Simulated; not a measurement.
# Tm2Co4, a composed functional: a self-consistent calculation at fixed positions

Program: an electronic-structure code (development build), plane waves with its own PAW datasets. The cell matches entry 1524487 of the Crystallography Open Database, at 1.046 times its volume per atom.

## Input

Lengths are in Å, energies in eV and positions fractional. Keys for the starting density, mixing and convergence are left out.

```yaml
crystal:
  lattice:
    - [0.0, 3.621535, 3.621535]
    - [3.621535, 0.0, 3.621535]
    - [3.621535, 3.621535, 0.0]
  atoms:
    - { symbol: Tm, position: [0.0, 0.0, 0.0] }
    - { symbol: Tm, position: [0.25, 0.25, 0.25] }
    - { symbol: Co, position: [0.625, 0.625, 0.625] }
    - { symbol: Co, position: [0.125, 0.625, 0.625] }
    - { symbol: Co, position: [0.625, 0.625, 0.125] }
    - { symbol: Co, position: [0.625, 0.125, 0.625] }
kpoints:
  mp_grid: { grid: [3, 3, 3], shift: [0, 0, 0] }
magnetization:
  spin_polarized: false
scf:
  occupations: { method: fermi_dirac }
hamiltonian:
  pseudopotentials: { kind: paw }
  xc:
    exchange: hjs_pbesol
    correlation: pbesol
    exx: { coeff: 0.261, omega: 0.238 }
basis:
  ecutwfc: 420
```

## Result

The hybrid ran on the mesh above. Its free energy and density were then corrected to a 4×4×4 mesh, by adding the change that a PBEsol run showed between the two meshes.

- Free energy: -46048.1894 eV per cell, -7674.6982 eV per atom (its zero depends on the PAW datasets)
- Valence electrons: 114
- Spin: not polarised

Electrons near each atom are the smooth valence density's integral over a sphere (radii in Å: Tm 1.40, Co 1.39). The spheres may overlap, only waves up to 11 Å⁻¹ are summed, and the values aren't ionic charges.

| Atom | Electrons |
|---|---|
| Tm 1 | 20.94 |
| Tm 2 | 20.94 |
| Co 3 | 16.79 |
| Co 4 | 16.79 |
| Co 5 | 16.79 |
| Co 6 | 16.79 |

Long-wave Fourier components of the smooth valence density, as its integral over the cell times exp(-iG·r), in electrons:

| h k l | d, Å | Re | Im |
|---|---|---|---|
| 0 1 0 | 4.182 | -2.14 | 2.14 |
| 1 0 0 | 4.182 | -2.14 | 2.14 |
| 0 0 1 | 4.182 | -2.14 | 2.14 |
| 1 1 1 | 4.182 | -2.14 | -2.14 |
| 1 2 1 | 2.561 | 28.2 | 0.00 |
| 1 -1 0 | 2.561 | 28.1 | 0.00 |
| 2 1 1 | 2.561 | 28.2 | 0.00 |
| 0 1 -1 | 2.561 | 28.2 | 0.00 |
| 1 0 -1 | 2.561 | 28.2 | 0.00 |
| 1 1 2 | 2.561 | 28.1 | 0.00 |
| 0 2 1 | 2.184 | 27.0 | 27.0 |
| 1 2 0 | 2.184 | 27.1 | 27.1 |
| 1 -1 1 | 2.184 | 27.0 | -27.0 |
| 1 -1 -1 | 2.184 | 27.0 | 27.0 |

This state isn't known to be the ground state.
